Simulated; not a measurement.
# BiAgSc2Br6, r2SCAN: a self-consistent calculation at fixed positions

Program: an electronic-structure code (development build), plane waves with its own PAW datasets. The cell is a slab in vacuum. It was generated, and needn't be a real material.

## Input

Lengths are in Å, energies in eV and positions fractional. Keys for the starting density, mixing and convergence are left out.

```yaml
crystal:
  lattice:
    - [7.62019, 0.0, 0.0]
    - [-3.828485, 6.458413, 0.0]
    - [0.0, 0.0, 16.935196]
  atoms:
    - { symbol: Bi, position: [0.704409, 0.279771, 0.317969] }
    - { symbol: Ag, position: [0.374255, 0.62732, 0.14207] }
    - { symbol: Sc, position: [0.711518, 0.289764, 0.046236] }
    - { symbol: Sc, position: [0.033742, 0.94171, 0.225631] }
    - { symbol: Br, position: [0.046314, 0.45749, 0.228862] }
    - { symbol: Br, position: [0.53496, 0.447316, 0.227041] }
    - { symbol: Br, position: [0.698243, 0.782553, 0.041497] }
    - { symbol: Br, position: [0.202864, 0.782536, 0.043971] }
    - { symbol: Br, position: [0.20167, 0.292328, 0.047608] }
    - { symbol: Br, position: [0.542789, 0.955711, 0.226533] }
kpoints:
  mp_grid: { grid: [3, 3, 1], shift: [0.5, 0.0, 0.0] }
magnetization:
  spin_polarized: false
scf:
  occupations: { method: fermi_dirac, width: 0.0224 }
  lower_state_search: "off"
hamiltonian:
  pseudopotentials: { kind: paw }
  xc: r2scan
basis:
  ecutwfc: 500
```

## Result

- Free energy: -41052.5964 eV per cell, -4105.2596 eV per atom (its zero depends on the PAW datasets)
- Energy extrapolated to zero smearing: -41052.5723 eV per cell
- Valence electrons: 98
- k-points at the start of the run: 5
- Spin: not polarised

Electrons near each atom are the smooth valence density's integral over a sphere (radii in Å: Bi 1.40, Ag 1.40, Sc 1.40, Br 1.40). The spheres may overlap, only waves up to 11 Å⁻¹ are summed, and the values aren't ionic charges.

| Atom | Electrons |
|---|---|
| Bi 1 | 12.76 |
| Ag 2 | 18.09 |
| Sc 3 | 9.07 |
| Sc 4 | 9.09 |
| Br 5 | 6.11 |
| Br 6 | 6.10 |
| Br 7 | 6.03 |
| Br 8 | 6.04 |
| Br 9 | 6.04 |
| Br 10 | 6.16 |

Long-wave Fourier components of the smooth valence density, as its integral over the cell times exp(-iG·r), in electrons:

| h k l | d, Å | Re | Im |
|---|---|---|---|
| 0 0 1 | 16.935 | 40.2 | -67.3 |
| 0 0 2 | 8.468 | -15.7 | -30.9 |
| 1 -1 0 | 6.571 | -11.8 | 8.59 |
| 1 0 0 | 6.555 | -12.9 | 2.14 |
| 0 1 0 | 6.458 | -12.6 | -1.42 |
| 1 -1 1 | 6.126 | 7.83 | 20.3 |
| 1 -1 -1 | 6.126 | -3.88 | 3.23 |
| 1 0 1 | 6.113 | -4.64 | -0.26 |
| 1 0 -1 | 6.113 | -7.55 | -19.0 |
| 0 1 1 | 6.035 | -8.47 | 19.0 |
| 0 1 -1 | 6.035 | -5.85 | 1.49 |
| 0 0 3 | 5.645 | 2.85 | -0.33 |
| 1 -1 2 | 5.191 | 20.6 | -5.58 |
| 1 -1 -2 | 5.191 | -16.6 | 7.65 |

This state isn't known to be the ground state.
